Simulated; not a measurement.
# TbN2, PBE: a self-consistent calculation at fixed positions

Program: an electronic-structure code (development build), plane waves with its own PAW datasets. The cell is a known structure type with other elements put in, then strained and with its atoms displaced. It was generated, and needn't be a real material.

## Input

Lengths are in Å, energies in eV and positions fractional. Keys for the starting density, mixing and convergence are left out.

```yaml
crystal:
  lattice:
    - [2.279626, 2.731815, 0.03399]
    - [2.304903, -2.752513, -0.01563]
    - [1.128524, -0.0355, -3.400049]
  atoms:
    - { symbol: Tb, position: [0.014279, 0.010308, 0.984146] }
    - { symbol: "N", position: [0.487815, 0.490597, 0.696517] }
    - { symbol: "N", position: [0.510494, 0.535851, 0.272954] }
kpoints:
  mp_grid: { grid: [5, 5, 5], shift: [0.0, 0.5, 0.5] }
magnetization:
  spin_polarized: false
scf:
  occupations: { method: fermi_dirac }
  lower_state_search: "off"
hamiltonian:
  pseudopotentials: { kind: paw }
  xc: pbe
basis:
  ecutwfc: 420
```

## Result

- Free energy: -10706.5651 eV per cell, -3568.8550 eV per atom (its zero depends on the PAW datasets)
- Energy extrapolated to zero smearing: -10706.2308 eV per cell
- Valence electrons: 29
- k-points at the start of the run: 63
- Spin: not polarised

Electrons near each atom are the smooth valence density's integral over a sphere (radii in Å: Tb 1.40, N 1.02). The spheres may overlap, only waves up to 11 Å⁻¹ are summed, and the values aren't ionic charges.

| Atom | Electrons |
|---|---|
| Tb 1 | 17.10 |
| N 2 | 4.93 |
| N 3 | 4.91 |

Long-wave Fourier components of the smooth valence density, as its integral over the cell times exp(-iG·r), in electrons:

| h k l | d, Å | Re | Im |
|---|---|---|---|
| 0 1 0 | 3.416 | 5.41 | -0.22 |
| 1 0 0 | 3.406 | 5.29 | -1.19 |
| 0 0 1 | 3.404 | 11.2 | 1.12 |
| 0 1 1 | 2.794 | 13.3 | 0.41 |
| 1 0 1 | 2.748 | 12.7 | 0.29 |
| 1 -1 0 | 2.742 | 17.0 | 0.27 |
| 1 1 0 | 2.178 | 12.8 | -1.65 |
| 1 0 -1 | 2.169 | 9.04 | -1.67 |
| 1 1 1 | 2.166 | 6.55 | -0.50 |
| 1 -1 -1 | 2.154 | 7.17 | -1.05 |
| 0 1 -1 | 2.152 | 8.65 | -1.43 |
| 1 -1 1 | 2.117 | 7.70 | 0.51 |
| 0 2 1 | 1.712 | 4.60 | -0.07 |
| 0 2 0 | 1.708 | 8.58 | -1.21 |

This state isn't known to be the ground state.
